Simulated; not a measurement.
# Zn2Dy2Be, r2SCAN: a self-consistent calculation at fixed positions

Program: an electronic-structure code (development build), plane waves with its own PAW datasets. The cell is a crystal's, with a point defect. It was generated, and needn't be a real material.

## Input

Lengths are in Å, energies in eV and positions fractional. Keys for the starting density, mixing and convergence are left out.

```yaml
crystal:
  lattice:
    - [3.602709, 0.067688, -0.068351]
    - [-0.000222, 3.642613, 3.563318]
    - [-0.135598, -3.65349, 3.574266]
  atoms:
    - { symbol: Zn, position: [0.500795, 0.49575, 0.003199] }
    - { symbol: Zn, position: [0.503844, 0.993842, 0.491205] }
    - { symbol: Dy, position: [0.001267, 0.00531, 0.998698] }
    - { symbol: Dy, position: [0.999618, 0.502037, 0.492994] }
    - { symbol: Be, position: [0.994401, 0.98182, 0.524068] }
kpoints:
  mp_grid: { grid: [5, 4, 4], shift: [0.0, 0.5, 0.5] }
magnetization:
  spin_polarized: false
scf:
  occupations: { method: fermi_dirac, width: 0.0106 }
  lower_state_search: standard
hamiltonian:
  pseudopotentials: { kind: paw }
  xc: r2scan
basis:
  ecutwfc: 500
```

## Result

- Free energy: -27969.5515 eV per cell, -5593.9103 eV per atom (its zero depends on the PAW datasets)
- Energy extrapolated to zero smearing: -27969.5483 eV per cell
- Valence electrons: 66
- k-points at the start of the run: 40
- Spin: not polarised

Electrons near each atom are the smooth valence density's integral over a sphere (radii in Å: Zn 1.40, Dy 1.40, Be 1.31). The spheres may overlap, only waves up to 11 Å⁻¹ are summed, and the values aren't ionic charges.

| Atom | Electrons |
|---|---|
| Zn 1 | 11.22 |
| Zn 2 | 11.96 |
| Dy 3 | 17.96 |
| Dy 4 | 17.96 |
| Be 5 | 3.25 |

Long-wave Fourier components of the smooth valence density, as its integral over the cell times exp(-iG·r), in electrons:

| h k l | d, Å | Re | Im |
|---|---|---|---|
| 0 0 1 | 5.104 | -1.45 | -1.16 |
| 0 1 0 | 5.094 | 1.47 | -0.03 |
| 0 1 -1 | 3.646 | 8.80 | -1.98 |
| 1 0 0 | 3.599 | 10.8 | 0.24 |
| 0 1 1 | 3.567 | 8.61 | -0.82 |
| 1 0 -1 | 3.018 | -0.70 | -0.65 |
| 1 -1 0 | 2.941 | 0.67 | 0.31 |
| 1 1 0 | 2.938 | 0.65 | -0.18 |
| 1 0 1 | 2.870 | -0.63 | -0.01 |
| 1 1 -1 | 2.610 | 37.8 | -1.31 |
| 1 -1 -1 | 2.583 | 37.4 | -1.16 |
| 0 0 2 | 2.552 | 37.6 | 1.55 |
| 0 2 0 | 2.547 | 37.6 | 0.09 |
| 1 -1 1 | 2.515 | 36.7 | 0.65 |

This state isn't known to be the ground state.
